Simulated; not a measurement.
# Cd6Lu2, PBE0: a self-consistent calculation at fixed positions

Program: an electronic-structure code (development build), plane waves with its own PAW datasets. The cell is strained, with displaced atoms. It was generated, and needn't be a real material.

## Input

Lengths are in Å, energies in eV and positions fractional. Keys for the starting density, mixing and convergence are left out.

```yaml
crystal:
  lattice:
    - [3.695838, 5.172908, -0.022095]
    - [3.535341, -5.063947, 0.100344]
    - [-0.052286, 0.055544, -4.704845]
  atoms:
    - { symbol: Cd, position: [0.374156, 0.093587, 0.725768] }
    - { symbol: Cd, position: [0.675252, 0.877189, 0.312903] }
    - { symbol: Cd, position: [0.146787, 0.368042, 0.272628] }
    - { symbol: Cd, position: [0.894812, 0.684182, 0.718798] }
    - { symbol: Lu, position: [0.349616, 0.632076, 0.776766] }
    - { symbol: Lu, position: [0.660001, 0.337762, 0.317599] }
    - { symbol: Cd, position: [0.841526, 0.176146, 0.800629] }
    - { symbol: Cd, position: [0.221796, 0.836481, 0.211641] }
kpoints:
  mp_grid: { grid: [2, 2, 3], shift: [0, 0, 0] }
magnetization:
  spin_polarized: false
scf:
  occupations: { method: fermi_dirac }
hamiltonian:
  pseudopotentials: { kind: paw }
  xc: pbe0
basis:
  ecutwfc: 420
```

## Result

The hybrid ran on the mesh above. Its free energy and density were then corrected to a 3×3×4 mesh, by adding the change that a PBE run showed between the two meshes.

- Free energy: -79004.2857 eV per cell, -9875.5357 eV per atom (its zero depends on the PAW datasets)
- Valence electrons: 170
- k-points at the start of the run: 8
- Spin: not polarised

Electrons near each atom are the smooth valence density's integral over a sphere (radii in Å: Cd 1.40, Lu 1.40). The spheres may overlap, only waves up to 11 Å⁻¹ are summed, and the values aren't ionic charges.

| Atom | Electrons |
|---|---|
| Cd 1 | 18.96 |
| Cd 2 | 18.89 |
| Cd 3 | 18.89 |
| Cd 4 | 18.84 |
| Lu 5 | 22.95 |
| Lu 6 | 22.92 |
| Cd 7 | 18.88 |
| Cd 8 | 18.97 |

Long-wave Fourier components of the smooth valence density, as its integral over the cell times exp(-iG·r), in electrons:

| h k l | d, Å | Re | Im |
|---|---|---|---|
| 1 0 0 | 5.992 | -7.90 | -1.88 |
| 0 1 0 | 5.818 | -1.03 | 2.48 |
| 1 -1 0 | 5.115 | -26.2 | 4.99 |
| 0 0 1 | 4.703 | -10.5 | 2.18 |
| 0 1 -1 | 3.716 | 12.3 | 2.18 |
| 1 0 -1 | 3.707 | 0.95 | -14.5 |
| 1 0 1 | 3.692 | 11.6 | -10.5 |
| 1 1 0 | 3.614 | 9.45 | 5.80 |
| 0 1 1 | 3.602 | -7.15 | 5.80 |
| 1 -1 1 | 3.505 | -3.45 | 10.5 |
| 1 -1 -1 | 3.421 | -5.76 | 7.59 |
| 2 -1 0 | 3.122 | 10.5 | 10.9 |
| 1 -2 0 | 3.048 | -2.33 | -15.0 |
| 2 0 0 | 2.996 | -39.2 | 11.1 |

This state isn't known to be the ground state.
